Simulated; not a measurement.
# TlSi2, PBE with spin-orbit coupling: a self-consistent calculation at fixed positions

Program: an electronic-structure code (development build), plane waves with its own PAW datasets. The cell is a crystal's, with a point defect. It was generated, and needn't be a real material.

## Input

Lengths are in Å, energies in eV and positions fractional. Keys for the starting density, mixing and convergence are left out.

```yaml
crystal:
  lattice:
    - [3.955904, 0.138442, 0.019475]
    - [-1.858057, 3.306687, -0.069082]
    - [0.020629, -0.072586, 4.157136]
  atoms:
    - { symbol: Tl, position: [0.943539, 0.939093, 0.002627] }
    - { symbol: Si, position: [0.301399, 0.572206, 0.470533] }
    - { symbol: Si, position: [0.679549, 0.312413, 0.499417] }
kpoints:
  mp_grid: { grid: [5, 5, 4], shift: [0.0, 0.0, 0.0] }
magnetization:
  noncollinear: true
  spin_orbit: true
scf:
  occupations: { method: fermi_dirac }
hamiltonian:
  pseudopotentials: { kind: paw_fr }
  xc: pbe
basis:
  ecutwfc: 420
```

## Result

- Free energy: -12749.5589 eV per cell, -4249.8530 eV per atom (its zero depends on the PAW datasets)
- Energy extrapolated to zero smearing: -12749.5423 eV per cell
- Valence electrons: 21
- k-points at the start of the run: 51
- Spin: spinor wavefunctions, with every site's spin moment under 0.01 μB

Electrons near each atom are the smooth valence density's integral over a sphere (radii in Å: Tl 1.40, Si 1.40). The spheres may overlap, only waves up to 11 Å⁻¹ are summed, and the values aren't ionic charges.

| Atom | Electrons |
|---|---|
| Tl 1 | 11.40 |
| Si 2 | 3.69 |
| Si 3 | 3.70 |

Long-wave Fourier components of the smooth valence density, as its integral over the cell times exp(-iG·r), in electrons:

| h k l | d, Å | Re | Im |
|---|---|---|---|
| 0 0 1 | 4.155 | 5.01 | -0.54 |
| 1 0 0 | 3.517 | 6.37 | 2.71 |
| 0 1 0 | 3.368 | 5.33 | 2.19 |
| 1 -1 0 | 3.306 | 6.54 | 0.12 |
| 1 0 -1 | 2.695 | 6.37 | 2.17 |
| 1 0 1 | 2.674 | 6.11 | 2.06 |
| 0 1 -1 | 2.663 | 6.42 | 2.57 |
| 1 -1 1 | 2.622 | 6.52 | -0.41 |
| 0 1 1 | 2.572 | 6.21 | 2.48 |
| 1 -1 -1 | 2.553 | 6.04 | -0.23 |
| 0 0 2 | 2.078 | 4.38 | -0.07 |
| 1 1 0 | 2.014 | 2.82 | 2.57 |
| 2 -1 0 | 1.974 | 3.31 | 1.22 |
| 1 -2 0 | 1.895 | 2.93 | -1.22 |

This state isn't known to be the ground state.
